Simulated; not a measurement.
# Pd4Lu4Pb2, a composed functional: a self-consistent calculation at fixed positions

Program: an electronic-structure code (development build), plane waves with its own PAW datasets. The cell is disordered. It was generated, and needn't be a real material.

## Input

Lengths are in Å, energies in eV and positions fractional. Keys for the starting density, mixing and convergence are left out.

```yaml
crystal:
  lattice:
    - [6.345426, 0.054051, -0.997788]
    - [-0.585745, 7.02864, 1.122454]
    - [-0.161294, -0.258424, 5.072262]
  atoms:
    - { symbol: Pd, position: [0.255277, 0.086799, 0.870405] }
    - { symbol: Pd, position: [0.267845, 0.465727, 0.743995] }
    - { symbol: Pd, position: [0.663762, 0.46472, 0.054101] }
    - { symbol: Pd, position: [0.306994, 0.753142, 0.138023] }
    - { symbol: Lu, position: [0.490976, 0.832985, 0.666148] }
    - { symbol: Lu, position: [0.395696, 0.239002, 0.377906] }
    - { symbol: Lu, position: [0.845275, 0.232781, 0.750232] }
    - { symbol: Lu, position: [0.892439, 0.650465, 0.499927] }
    - { symbol: Pb, position: [0.91033, 0.817908, 0.975095] }
    - { symbol: Pb, position: [0.958088, 0.079392, 0.30459] }
kpoints:
  mp_grid: { grid: [3, 3, 4], shift: [0.5, 0.5, 0.0] }
magnetization:
  spin_polarized: false
scf:
  occupations: { method: fermi_dirac }
  lower_state_search: "off"
hamiltonian:
  pseudopotentials: { kind: paw }
  xc: { exchange: { rpbe: 0.89, slater: 0.11 }, correlation: lyp }
basis:
  ecutwfc: 420
```

## Result

- Free energy: -110335.8230 eV per cell, -11033.5823 eV per atom (its zero depends on the PAW datasets)
- Energy extrapolated to zero smearing: -110335.7030 eV per cell
- Valence electrons: 200
- k-points at the start of the run: 19
- Spin: not polarised

Electrons near each atom are the smooth valence density's integral over a sphere (radii in Å: Pd 1.40, Lu 1.40, Pb 1.40). The spheres may overlap, only waves up to 11 Å⁻¹ are summed, and the values aren't ionic charges.

| Atom | Electrons |
|---|---|
| Pd 1 | 17.41 |
| Pd 2 | 17.30 |
| Pd 3 | 17.28 |
| Pd 4 | 17.32 |
| Lu 5 | 22.97 |
| Lu 6 | 22.92 |
| Lu 7 | 23.03 |
| Lu 8 | 23.01 |
| Pb 9 | 12.55 |
| Pb 10 | 12.37 |

Long-wave Fourier components of the smooth valence density, as its integral over the cell times exp(-iG·r), in electrons:

| h k l | d, Å | Re | Im |
|---|---|---|---|
| 0 1 0 | 7.077 | 0.03 | -1.15 |
| 1 0 0 | 6.291 | -4.92 | -6.49 |
| 0 0 1 | 4.970 | -6.00 | 26.0 |
| 1 -1 0 | 4.897 | 4.64 | -13.9 |
| 1 1 0 | 4.529 | -1.67 | -13.1 |
| 1 0 -1 | 4.289 | 4.48 | -6.86 |
| 0 1 1 | 4.259 | 6.32 | 2.92 |
| 1 -1 -1 | 3.908 | 38.6 | 16.3 |
| 0 1 -1 | 3.900 | -0.65 | -0.88 |
| 1 0 1 | 3.600 | -3.74 | -3.11 |
| 0 2 0 | 3.538 | -36.3 | -9.02 |
| 1 1 -1 | 3.468 | 20.6 | -8.34 |
| 1 1 1 | 3.239 | 54.2 | -25.2 |
| 1 -2 0 | 3.193 | 3.84 | 29.1 |

This state isn't known to be the ground state.
